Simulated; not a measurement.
# CH4, r2SCAN: a self-consistent calculation at fixed positions

Program: an electronic-structure code (development build), plane waves with its own PAW datasets. The system is an isolated atom, molecule or cluster in a periodic box.

## Input

Lengths are in Å, energies in eV and positions fractional. Keys for the starting density, mixing and convergence are left out.

```yaml
crystal:
  lattice:
    - [12.118389, 0.0, 0.0]
    - [0.0, 12.534212, 0.0]
    - [0.0, 0.0, 12.39724]
  atoms:
    - { symbol: C, position: [0.503038151, 0.499964847, 0.512061147] }
    - { symbol: H, position: [0.555966994, 0.570697822, 0.504606836] }
    - { symbol: H, position: [0.466249511, 0.485952865, 0.434045375] }
    - { symbol: H, position: [0.554933216, 0.429302178, 0.523168946] }
    - { symbol: H, position: [0.444033006, 0.511703153, 0.565954625] }
kpoints:
  mp_grid: { grid: [1, 1, 1], shift: [0.0, 0.0, 0.0] }
magnetization:
  spin_polarized: false
scf:
  occupations: { method: fixed }
  lower_state_search: "off"
hamiltonian:
  pseudopotentials: { kind: paw }
  xc: r2scan
basis:
  ecutwfc: 500
```

## Result

- Free energy: -316.4545 eV per cell, -63.2909 eV per atom (its zero depends on the PAW datasets)
- Valence electrons: 8
- k-points at the start of the run: 1
- Spin: not polarised

Electrons near each atom are the smooth valence density's integral over a sphere (radii in Å: C 1.06, H 0.66). The spheres may overlap, only waves up to 11 Å⁻¹ are summed, and the values aren't ionic charges.

| Atom | Electrons |
|---|---|
| C 1 | 4.72 |
| H 2 | 0.86 |
| H 3 | 0.89 |
| H 4 | 0.87 |
| H 5 | 1.01 |

Long-wave Fourier components of the smooth valence density, as its integral over the cell times exp(-iG·r), in electrons:

| h k l | d, Å | Re | Im |
|---|---|---|---|
| 0 1 0 | 12.534 | -7.59 | -0.01 |
| 0 0 1 | 12.397 | -7.59 | 0.47 |
| 1 0 0 | 12.118 | -7.58 | 0.20 |
| 0 1 1 | 8.814 | 7.20 | -0.43 |
| 0 1 -1 | 8.814 | 7.22 | 0.45 |
| 1 1 0 | 8.712 | 7.20 | -0.13 |
| 1 -1 0 | 8.712 | 7.20 | -0.16 |
| 1 0 1 | 8.666 | 7.18 | -0.66 |
| 1 0 -1 | 8.666 | 7.21 | 0.20 |
| 1 1 1 | 7.128 | -6.81 | 0.59 |
| 1 1 -1 | 7.128 | -6.85 | -0.27 |
| 1 -1 1 | 7.128 | -6.83 | 0.56 |
| 1 -1 -1 | 7.128 | -6.84 | -0.20 |
| 0 2 0 | 6.267 | 6.51 | 0.03 |

This state isn't known to be the ground state.
